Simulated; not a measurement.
# Pr2Tl2Se6Ag2, RPBE: a self-consistent calculation at fixed positions

Program: an electronic-structure code (development build), plane waves with its own PAW datasets. The cell is a known structure type with other elements put in, then strained and with its atoms displaced. It was generated, and needn't be a real material.

## Input

Lengths are in Å, energies in eV and positions fractional. Keys for the starting density, mixing and convergence are left out.

```yaml
crystal:
  lattice:
    - [4.229735, 0.008464, 0.008981]
    - [2.100425, -7.224321, 0.029646]
    - [-0.023375, 0.038372, -10.959349]
  atoms:
    - { symbol: Pr, position: [0.025558, 0.993267, 0.012918] }
    - { symbol: Pr, position: [0.018113, 0.014864, 0.494619] }
    - { symbol: Tl, position: [0.709071, 0.517811, 0.758772] }
    - { symbol: Tl, position: [0.284323, 0.488285, 0.237118] }
    - { symbol: Se, position: [0.364001, 0.259989, 0.941506] }
    - { symbol: Se, position: [0.639055, 0.727347, 0.435877] }
    - { symbol: Se, position: [0.590142, 0.735702, 0.05702] }
    - { symbol: Se, position: [0.398713, 0.272431, 0.571284] }
    - { symbol: Se, position: [0.0723, 0.878757, 0.764918] }
    - { symbol: Se, position: [0.947092, 0.119205, 0.241428] }
    - { symbol: Ag, position: [0.443016, 0.072347, 0.757426] }
    - { symbol: Ag, position: [0.522584, 0.974614, 0.252221] }
kpoints:
  mp_grid: { grid: [5, 3, 2], shift: [0.0, 0.5, 0.0] }
magnetization:
  spin_polarized: false
scf:
  occupations: { method: gaussian, width: 0.0228 }
  lower_state_search: "off"
hamiltonian:
  pseudopotentials: { kind: paw }
  xc: rpbe
basis:
  ecutwfc: 420
```

## Result

- Free energy: -84863.8774 eV per cell, -7071.9898 eV per atom (its zero depends on the PAW datasets)
- Energy extrapolated to zero smearing: -84863.8655 eV per cell
- Valence electrons: 186
- k-points at the start of the run: 16
- Spin: not polarised

Electrons near each atom are the smooth valence density's integral over a sphere (radii in Å: Pr 1.40, Tl 1.40, Se 1.40, Ag 1.40). The spheres may overlap, only waves up to 11 Å⁻¹ are summed, and the values aren't ionic charges.

| Atom | Electrons |
|---|---|
| Pr 1 | 10.52 |
| Pr 2 | 10.35 |
| Tl 3 | 11.12 |
| Tl 4 | 11.11 |
| Se 5 | 15.07 |
| Se 6 | 14.96 |
| Se 7 | 15.05 |
| Se 8 | 15.05 |
| Se 9 | 15.14 |
| Se 10 | 15.41 |
| Ag 11 | 18.30 |
| Ag 12 | 18.33 |

Long-wave Fourier components of the smooth valence density, as its integral over the cell times exp(-iG·r), in electrons:

| h k l | d, Å | Re | Im |
|---|---|---|---|
| 0 0 1 | 10.959 | 5.27 | -0.62 |
| 0 1 0 | 7.228 | 47.3 | -4.89 |
| 0 1 -1 | 6.053 | -8.19 | 3.87 |
| 0 1 1 | 6.015 | 12.7 | -1.64 |
| 0 0 2 | 5.479 | -22.6 | 1.05 |
| 0 1 -2 | 4.381 | -12.6 | 2.05 |
| 0 1 2 | 4.352 | -21.5 | 6.96 |
| 1 0 0 | 4.064 | -31.8 | -7.44 |
| 1 1 0 | 4.055 | -17.7 | -3.36 |
| 1 0 -1 | 3.813 | -12.8 | -4.34 |
| 1 1 -1 | 3.811 | 10.1 | -1.84 |
| 1 0 1 | 3.808 | 12.5 | -7.23 |
| 1 1 1 | 3.796 | -8.21 | -3.35 |
| 0 0 3 | 3.653 | -6.00 | -1.51 |

This state isn't known to be the ground state.
